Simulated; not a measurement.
# HoO6Ba2Ru, PBE +U: a self-consistent calculation at fixed positions

Program: an electronic-structure code (development build), plane waves with its own PAW datasets. The cell is a known structure type with other elements put in, at an estimated volume. It was generated, and needn't be a real material.

## Input

Lengths are in Å, energies in eV and positions fractional. Keys for the starting density, mixing and convergence are left out.

```yaml
crystal:
  lattice:
    - [2.983772, 3.034676, 4.261317]
    - [2.986936, -3.013871, 4.261317]
    - [6.019795, 0.0, 0.0]
  atoms:
    - { symbol: Ho, position: [0.5, 0.5, 0.0], spin: 4.0 }
    - { symbol: O, position: [0.207, 0.749, 0.296] }
    - { symbol: O, position: [0.793, 0.251, 0.704] }
    - { symbol: O, position: [0.803, 0.247, 0.236] }
    - { symbol: O, position: [0.197, 0.753, 0.764] }
    - { symbol: Ba, position: [0.752, 0.74, 0.258] }
    - { symbol: Ba, position: [0.248, 0.26, 0.742] }
    - { symbol: Ru, position: [0.0, 0.0, 0.5], spin: -2.0 }
    - { symbol: O, position: [0.262, 0.188, 0.278] }
    - { symbol: O, position: [0.738, 0.812, 0.722] }
kpoints:
  mp_grid: { grid: [4, 4, 4], shift: [0.0, 0.5, 0.5] }
magnetization:
  spin_polarized: true
scf:
  occupations: { method: fermi_dirac, width: 0.1064 }
hamiltonian:
  pseudopotentials: { kind: paw }
  xc: pbe
  hubbard:
    sites: [{ species: Ho, l: f, u_eff: 3.78 }]
    projectors: all-electron-ortho-atomic
basis:
  ecutwfc: 420
```

## Result

- Free energy: -32510.2009 eV per cell, -3251.0201 eV per atom (its zero depends on the PAW datasets)
- Energy extrapolated to zero smearing: -32510.1779 eV per cell
- Valence electrons: 93
- k-points at the start of the run: 32
- Spin: collinear
- Total spin moment of the cell: about 1.1 μB

Electrons near each atom are the smooth valence density's integral over a sphere (radii in Å: Ho 1.40, O 0.95, Ba 1.40, Ru 1.40). The spheres may overlap, only waves up to 11 Å⁻¹ are summed, and the values aren't ionic charges. The spin moments are the program's own, from other spheres that don't overlap.

| Atom | Electrons | Spin moment, μB |
|---|---|---|
| Ho 1 | 18.83 | 3.90 |
| O 2 | 5.66 | -0.11 |
| O 3 | 5.66 | -0.11 |
| O 4 | 5.65 | -0.10 |
| O 5 | 5.65 | -0.10 |
| Ba 6 | 7.36 | -0.01 |
| Ba 7 | 7.36 | -0.01 |
| Ru 8 | 15.85 | -1.41 |
| O 9 | 5.66 | -0.13 |
| O 10 | 5.66 | -0.13 |

Eigenvalues of the Hubbard occupation matrices (spin up; spin down):

- Ho 1 4f: 1.00 1.00 1.00 1.00 1.00 1.00 1.00; 0.00 0.03 0.03 0.03 1.00 1.00 1.00

Long-wave Fourier components of the smooth valence density, as its integral over the cell times exp(-iG·r), in electrons:

| h k l | d, Å | Re | Im |
|---|---|---|---|
| 1 0 0 | 4.938 | 1.48 | 0.00 |
| 0 0 1 | 4.930 | -0.32 | 0.00 |
| 0 1 0 | 4.927 | -0.89 | 0.00 |
| 1 1 1 | 4.904 | 0.29 | 0.00 |
| 0 1 1 | 4.268 | -27.7 | 0.00 |
| 1 0 1 | 4.266 | -27.5 | 0.00 |
| 1 1 0 | 4.261 | 27.2 | 0.00 |
| 1 0 -1 | 3.024 | -21.4 | 0.00 |
| 1 -1 0 | 3.024 | 20.6 | 0.00 |
| 0 1 -1 | 3.018 | -21.7 | 0.00 |
| 2 1 1 | 3.011 | -21.7 | 0.00 |
| 1 1 2 | 3.010 | 21.1 | 0.00 |
| 1 2 1 | 3.007 | -21.6 | 0.00 |
| 1 -1 -1 | 2.580 | 7.16 | 0.00 |

This state isn't known to be the ground state. An open f shell has many self-consistent states, and a run often ends in a higher one.
